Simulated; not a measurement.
# Se2HoCs, r2SCAN +U with spin-orbit coupling: a self-consistent calculation at fixed positions

Program: an electronic-structure code (development build), plane waves with its own PAW datasets. The cell is a known structure type with other elements put in, then strained and with its atoms displaced. It was generated, and needn't be a real material.

## Input

Lengths are in Å, energies in eV and positions fractional. Keys for the starting density, mixing and convergence are left out.

```yaml
crystal:
  lattice:
    - [2.128059, 3.660719, -0.011068]
    - [-2.13285, 3.663485, -0.003451]
    - [-2.145596, 1.206296, 8.025152]
  atoms:
    - { symbol: Se, position: [0.264575, 0.479768, 0.711018] }
    - { symbol: Se, position: [0.796775, 0.429164, 0.30153] }
    - { symbol: Ho, position: [0.512005, 0.958406, 0.537444], spin: 4, spin_axis: [0.50257, 0.86453, -0.00261] }
    - { symbol: Cs, position: [0.998143, 0.016363, 0.028399] }
kpoints:
  mp_grid: { grid: [5, 5, 3], shift: [0.0, 0.0, 0.0] }
magnetization:
  noncollinear: true
  spin_orbit: true
scf:
  occupations: { method: fermi_dirac, width: 0.0107 }
hamiltonian:
  pseudopotentials: { kind: paw_fr }
  xc: r2scan
  hubbard:
    projectors: all-electron-ortho-atomic
    sites: [{ species: Ho, l: f, u_eff: 4.75 }]
basis:
  ecutwfc: 500
```

## Result

- Free energy: -27940.7905 eV per cell, -6985.1976 eV per atom (its zero depends on the PAW datasets)
- Energy extrapolated to zero smearing: -27940.7905 eV per cell
- Valence electrons: 62
- k-points at the start of the run: 75
- Spin: spinor wavefunctions
- Total spin moment of the cell: about (2.0, 3.4, 0.0) μB

Electrons near each atom are the smooth valence density's integral over a sphere (radii in Å: Se 1.40, Ho 1.40, Cs 1.40). The spheres may overlap, only waves up to 11 Å⁻¹ are summed, and the values aren't ionic charges. The spin moments are the program's own, under a smooth weight round each atom that overlaps its neighbours', so an atom can show some of a neighbour's spin and they needn't add up to the total.

| Atom | Electrons | Spin moment (x, y, z), μB |
|---|---|---|
| Se 1 | 15.21 | -0.01, -0.01, 0.00 |
| Se 2 | 15.11 | -0.01, -0.02, 0.00 |
| Ho 3 | 18.59 | 1.94, 3.33, -0.01 |
| Cs 4 | 6.73 | 0.00, 0.00, 0.00 |

Eigenvalues of the Hubbard occupation matrices (spin and orbital together):

- Ho 3 4f: 0.00 0.01 0.01 0.01 0.99 0.99 0.99 1.00 1.00 1.00 1.00 1.00 1.00 1.00

Long-wave Fourier components of the smooth valence density, as its integral over the cell times exp(-iG·r), in electrons:

| h k l | d, Å | Re | Im |
|---|---|---|---|
| 0 0 1 | 8.024 | -19.9 | 3.42 |
| 0 0 2 | 4.012 | -3.23 | -7.00 |
| 0 1 1 | 3.643 | -7.93 | -0.79 |
| 1 0 0 | 3.636 | -8.29 | 0.68 |
| 1 1 0 | 3.623 | -9.11 | -2.99 |
| 1 0 -1 | 3.525 | -5.05 | 6.72 |
| 0 1 0 | 3.522 | -4.72 | -3.35 |
| 1 1 1 | 3.500 | -4.98 | -3.02 |
| 0 1 2 | 3.144 | 36.7 | 0.00 |
| 1 1 -1 | 3.134 | 36.9 | 8.69 |
| 1 0 1 | 3.133 | 36.6 | -9.53 |
| 1 0 -2 | 2.931 | 0.21 | -5.18 |
| 0 1 -1 | 2.925 | 0.05 | -3.08 |
| 1 1 2 | 2.909 | 0.49 | 2.63 |

This state isn't known to be the ground state. An open f shell has many self-consistent states, and a run often ends in a higher one.
